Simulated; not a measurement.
# Ir3ScB, a composed functional: a self-consistent calculation at fixed positions

Program: an electronic-structure code (development build), plane waves with its own PAW datasets. The cell is strained, with displaced atoms. It was generated, and needn't be a real material.

## Input

Lengths are in Å, energies in eV and positions fractional. Keys for the starting density, mixing and convergence are left out.

```yaml
crystal:
  lattice:
    - [4.036002, 0.070936, 0.02796]
    - [0.070936, 3.89189, -0.006761]
    - [0.02796, -0.006761, 3.966705]
  atoms:
    - { symbol: Ir, position: [0.021305, 0.554754, 0.526691] }
    - { symbol: Ir, position: [0.489695, 0.980764, 0.47824] }
    - { symbol: Ir, position: [0.484493, 0.482956, 0.030508] }
    - { symbol: Sc, position: [0.021509, 0.026893, 0.990986] }
    - { symbol: B, position: [0.451121, 0.478492, 0.466379] }
kpoints:
  mp_grid: { grid: [5, 5, 5], shift: [0.5, 0.5, 0.0] }
magnetization:
  spin_polarized: false
scf:
  occupations: { method: methfessel_paxton, width: 0.0754 }
  lower_state_search: "off"
hamiltonian:
  pseudopotentials: { kind: paw }
  xc:
    exchange: { pbe: { weight: 1.0, kappa: 0.847, mu: 0.2052 } }
    correlation: pbesol
basis:
  ecutwfc: 420
```

## Result

- Free energy: -38080.3357 eV per cell, -7616.0671 eV per atom (its zero depends on the PAW datasets)
- Energy extrapolated to zero smearing: -38080.3358 eV per cell
- Valence electrons: 65
- k-points at the start of the run: 63
- Spin: not polarised

Electrons near each atom are the smooth valence density's integral over a sphere (radii in Å: Ir 1.40, Sc 1.40, B 1.15). The spheres may overlap, only waves up to 11 Å⁻¹ are summed, and the values aren't ionic charges.

| Atom | Electrons |
|---|---|
| Ir 1 | 16.70 |
| Ir 2 | 16.72 |
| Ir 3 | 16.75 |
| Sc 4 | 10.05 |
| B 5 | 5.22 |

Long-wave Fourier components of the smooth valence density, as its integral over the cell times exp(-iG·r), in electrons:

| h k l | d, Å | Re | Im |
|---|---|---|---|
| 1 0 0 | 4.034 | -6.57 | -5.42 |
| 0 0 1 | 3.966 | -6.40 | -1.98 |
| 0 1 0 | 3.890 | -5.78 | 2.74 |
| 1 1 0 | 2.852 | -1.48 | 3.36 |
| 1 0 1 | 2.848 | -2.02 | 5.91 |
| 1 0 -1 | 2.808 | -1.80 | -4.70 |
| 0 1 -1 | 2.783 | -1.91 | -5.68 |
| 0 1 1 | 2.772 | -2.99 | -6.23 |
| 1 -1 0 | 2.751 | -1.80 | -1.04 |
| 1 1 1 | 2.323 | 24.0 | -3.86 |
| 1 1 -1 | 2.308 | 24.4 | -0.99 |
| 1 -1 1 | 2.274 | 25.0 | -0.57 |
| 1 -1 -1 | 2.248 | 23.9 | 2.41 |
| 2 0 0 | 2.017 | 21.4 | -0.40 |

This state isn't known to be the ground state.
